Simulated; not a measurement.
# SbPAg6, PBE: a self-consistent calculation at fixed positions

Program: an electronic-structure code (development build), plane waves with its own PAW datasets. The cell is a crystal's, with a point defect. It was generated, and needn't be a real material.

## Input

Lengths are in Å, energies in eV and positions fractional. Keys for the starting density, mixing and convergence are left out.

```yaml
crystal:
  lattice:
    - [4.715456, 2.954061, -0.060889]
    - [-4.684085, 2.903377, -0.02922]
    - [-0.017157, -0.078872, 5.081566]
  atoms:
    - { symbol: Sb, position: [0.019745, 0.002476, 0.997574] }
    - { symbol: P, position: [0.496889, 0.491581, 0.996526] }
    - { symbol: Ag, position: [0.511729, 0.009939, 0.177437] }
    - { symbol: Ag, position: [0.995381, 0.494361, 0.179849] }
    - { symbol: Ag, position: [0.257579, 0.261549, 0.489992] }
    - { symbol: Ag, position: [0.748367, 0.747118, 0.491803] }
    - { symbol: Ag, position: [0.739027, 0.247323, 0.653105] }
    - { symbol: Ag, position: [0.269141, 0.753068, 0.652113] }
kpoints:
  mp_grid: { grid: [4, 4, 4], shift: [0.0, 0.0, 0.0] }
magnetization:
  spin_polarized: false
scf:
  occupations: { method: fermi_dirac, width: 0.0498 }
  lower_state_search: "off"
hamiltonian:
  pseudopotentials: { kind: paw }
  xc: pbe
basis:
  ecutwfc: 420
```

## Result

- Free energy: -52781.9731 eV per cell, -6597.7466 eV per atom (its zero depends on the PAW datasets)
- Energy extrapolated to zero smearing: -52781.9641 eV per cell
- Valence electrons: 134
- k-points at the start of the run: 36
- Spin: not polarised

Electrons near each atom are the smooth valence density's integral over a sphere (radii in Å: Sb 1.40, P 1.39, Ag 1.40). The spheres may overlap, only waves up to 11 Å⁻¹ are summed, and the values aren't ionic charges.

| Atom | Electrons |
|---|---|
| Sb 1 | 13.12 |
| P 2 | 4.27 |
| Ag 3 | 18.14 |
| Ag 4 | 18.12 |
| Ag 5 | 18.14 |
| Ag 6 | 18.12 |
| Ag 7 | 18.12 |
| Ag 8 | 18.11 |

Long-wave Fourier components of the smooth valence density, as its integral over the cell times exp(-iG·r), in electrons:

| h k l | d, Å | Re | Im |
|---|---|---|---|
| 0 0 1 | 5.080 | -21.5 | -4.29 |
| 1 0 0 | 4.994 | 4.50 | 0.21 |
| 0 1 0 | 4.946 | 7.64 | -1.90 |
| 1 -1 0 | 4.699 | -16.8 | -0.05 |
| 1 0 -1 | 3.615 | 8.74 | 1.50 |
| 0 1 -1 | 3.584 | 10.2 | -1.72 |
| 1 0 1 | 3.509 | 10.7 | -2.78 |
| 0 1 1 | 3.504 | 7.42 | -0.28 |
| 1 -1 -1 | 3.461 | -11.4 | -2.66 |
| 1 -1 1 | 3.438 | -11.9 | -0.67 |
| 1 1 0 | 2.928 | -14.5 | 0.28 |
| 2 -1 0 | 2.775 | 10.3 | -3.36 |
| 1 -2 0 | 2.750 | 6.69 | -1.82 |
| 1 1 -1 | 2.571 | 7.34 | -40.6 |

This state isn't known to be the ground state.
